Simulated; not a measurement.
# Tm2Hg2, PBE: a self-consistent calculation at fixed positions

Program: an electronic-structure code (development build), plane waves with its own PAW datasets. The cell is disordered. It was generated, and needn't be a real material.

## Input

Lengths are in Å, energies in eV and positions fractional. Keys for the starting density, mixing and convergence are left out.

```yaml
crystal:
  lattice:
    - [4.478536, 0.199147, -0.510322]
    - [-0.846771, 5.218571, -0.155027]
    - [0.773012, 0.215092, 4.401179]
  atoms:
    - { symbol: Tm, position: [0.675838, 0.797397, 0.676131] }
    - { symbol: Tm, position: [0.335112, 0.262777, 0.394369] }
    - { symbol: Hg, position: [0.14998, 0.736174, 0.120308] }
    - { symbol: Hg, position: [0.854565, 0.308018, 0.942187] }
kpoints:
  mp_grid: { grid: [4, 4, 4], shift: [0.5, 0.5, 0.5] }
magnetization:
  spin_polarized: false
scf:
  occupations: { method: fermi_dirac }
  lower_state_search: "off"
hamiltonian:
  pseudopotentials: { kind: paw }
  xc: pbe
basis:
  ecutwfc: 420
```

## Result

- Free energy: -53450.8270 eV per cell, -13362.7067 eV per atom (its zero depends on the PAW datasets)
- Energy extrapolated to zero smearing: -53450.4509 eV per cell
- Valence electrons: 86
- k-points at the start of the run: 32
- Spin: not polarised

Electrons near each atom are the smooth valence density's integral over a sphere (radii in Å: Tm 1.40, Hg 1.40). The spheres may overlap, only waves up to 11 Å⁻¹ are summed, and the values aren't ionic charges.

| Atom | Electrons |
|---|---|
| Tm 1 | 20.89 |
| Tm 2 | 20.88 |
| Hg 3 | 18.76 |
| Hg 4 | 18.76 |

Long-wave Fourier components of the smooth valence density, as the integral over the cell of the density times exp(-iG·r), in electrons:

| h k l | d, Å | Re | Im |
|---|---|---|---|
| 0 1 0 | 5.256 | -3.27 | 0.24 |
| 1 0 0 | 4.475 | 1.06 | 0.35 |
| 0 0 1 | 4.465 | 3.30 | -0.04 |
| 1 -1 0 | 3.612 | 2.12 | 1.13 |
| 0 1 -1 | 3.406 | 4.23 | -0.35 |
| 0 1 1 | 3.399 | -17.3 | 8.29 |
| 1 0 1 | 3.263 | -9.92 | 2.69 |
| 1 1 0 | 3.234 | -12.6 | 4.11 |
| 1 0 -1 | 3.067 | 54.1 | 10.1 |
| 1 -1 1 | 2.881 | -53.2 | 3.68 |
| 1 -1 -1 | 2.740 | -14.3 | -4.88 |
| 1 1 1 | 2.675 | 43.4 | -18.4 |
| 0 2 0 | 2.628 | -45.5 | 15.9 |
| 1 1 -1 | 2.567 | 11.4 | 0.12 |

This state isn't known to be the ground state. Spin polarisation was switched off, and a magnetic state may lie much lower.
